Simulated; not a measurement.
# Bi2Ni2O9CP2, a composed functional: a self-consistent calculation at fixed positions

Program: an electronic-structure code (development build), plane waves with its own PAW datasets. The cell is a crystal's, with a point defect. It was generated, and needn't be a real material.

## Input

Lengths are in Å, energies in eV and positions fractional. Keys for the starting density, mixing and convergence are left out.

```yaml
crystal:
  lattice:
    - [3.812859, 5.568277, -0.001235]
    - [-3.548776, 5.520975, -0.057548]
    - [-1.779749, -0.583986, 4.863652]
  atoms:
    - { symbol: Bi, position: [0.957706, 0.287367, 0.896383] }
    - { symbol: Bi, position: [0.029635, 0.726425, 0.097482] }
    - { symbol: Ni, position: [0.736781, 0.136258, 0.303521] }
    - { symbol: Ni, position: [0.274873, 0.849597, 0.695791] }
    - { symbol: O, position: [0.930569, 0.996572, 0.733965] }
    - { symbol: C, position: [0.075451, 0.001622, 0.266657] }
    - { symbol: P, position: [0.38988, 0.317261, 0.658117] }
    - { symbol: P, position: [0.611016, 0.671571, 0.338238] }
    - { symbol: O, position: [0.210972, 0.553751, 0.598782] }
    - { symbol: O, position: [0.781299, 0.434252, 0.408923] }
    - { symbol: O, position: [0.308527, 0.13393, 0.756637] }
    - { symbol: O, position: [0.682837, 0.851092, 0.238065] }
    - { symbol: O, position: [0.460898, 0.255797, 0.397645] }
    - { symbol: O, position: [0.558213, 0.734799, 0.605967] }
    - { symbol: O, position: [0.617666, 0.278731, 0.893194] }
    - { symbol: O, position: [0.382737, 0.72959, 0.083064] }
kpoints:
  mp_grid: { grid: [3, 3, 4], shift: [0.5, 0.0, 0.5] }
magnetization:
  spin_polarized: false
scf:
  occupations: { method: fermi_dirac }
  lower_state_search: "off"
hamiltonian:
  pseudopotentials: { kind: paw }
  xc: { exchange: r2scan, correlation: pbe }
basis:
  ecutwfc: 500
```

## Result

- Free energy: -43391.9010 eV per cell, -2711.9938 eV per atom (its zero depends on the PAW datasets)
- Energy extrapolated to zero smearing: -43391.7787 eV per cell
- Valence electrons: 134
- k-points at the start of the run: 18
- Spin: not polarised

Electrons near each atom are the smooth valence density's integral over a sphere (radii in Å: Bi 1.40, Ni 1.38, O 0.95, C 1.06, P 1.39). The spheres may overlap, only waves up to 11 Å⁻¹ are summed, and the values aren't ionic charges.

| Atom | Electrons |
|---|---|
| Bi 1 | 12.67 |
| Bi 2 | 12.74 |
| Ni 3 | 17.60 |
| Ni 4 | 17.72 |
| O 5 | 5.67 |
| C 6 | 3.63 |
| P 7 | 9.17 |
| P 8 | 9.55 |
| O 9 | 5.97 |
| O 10 | 6.01 |
| O 11 | 5.85 |
| O 12 | 5.92 |
| O 13 | 5.88 |
| O 14 | 5.87 |
| O 15 | 5.91 |
| O 16 | 5.90 |

Long-wave Fourier components of the smooth valence density, as its integral over the cell times exp(-iG·r), in electrons:

| h k l | d, Å | Re | Im |
|---|---|---|---|
| 0 1 0 | 5.901 | 16.0 | 1.04 |
| 1 0 0 | 5.835 | 1.55 | 2.44 |
| 1 1 0 | 5.502 | 27.1 | 0.14 |
| 0 0 1 | 4.874 | -4.70 | 3.30 |
| 1 0 -1 | 4.605 | -16.1 | -1.29 |
| 0 1 1 | 4.241 | -2.85 | 1.44 |
| 1 1 -1 | 3.892 | -23.7 | -2.54 |
| 1 -1 0 | 3.468 | -23.7 | 1.46 |
| 1 1 1 | 3.446 | 22.6 | 1.73 |
| 1 -1 -1 | 3.416 | -8.54 | -0.43 |
| 0 1 -1 | 3.409 | 1.60 | 0.71 |
| 1 2 0 | 3.260 | 22.5 | 1.69 |
| 1 0 1 | 3.231 | 45.6 | 0.88 |
| 2 1 0 | 3.226 | -4.59 | 3.16 |

This state isn't known to be the ground state.
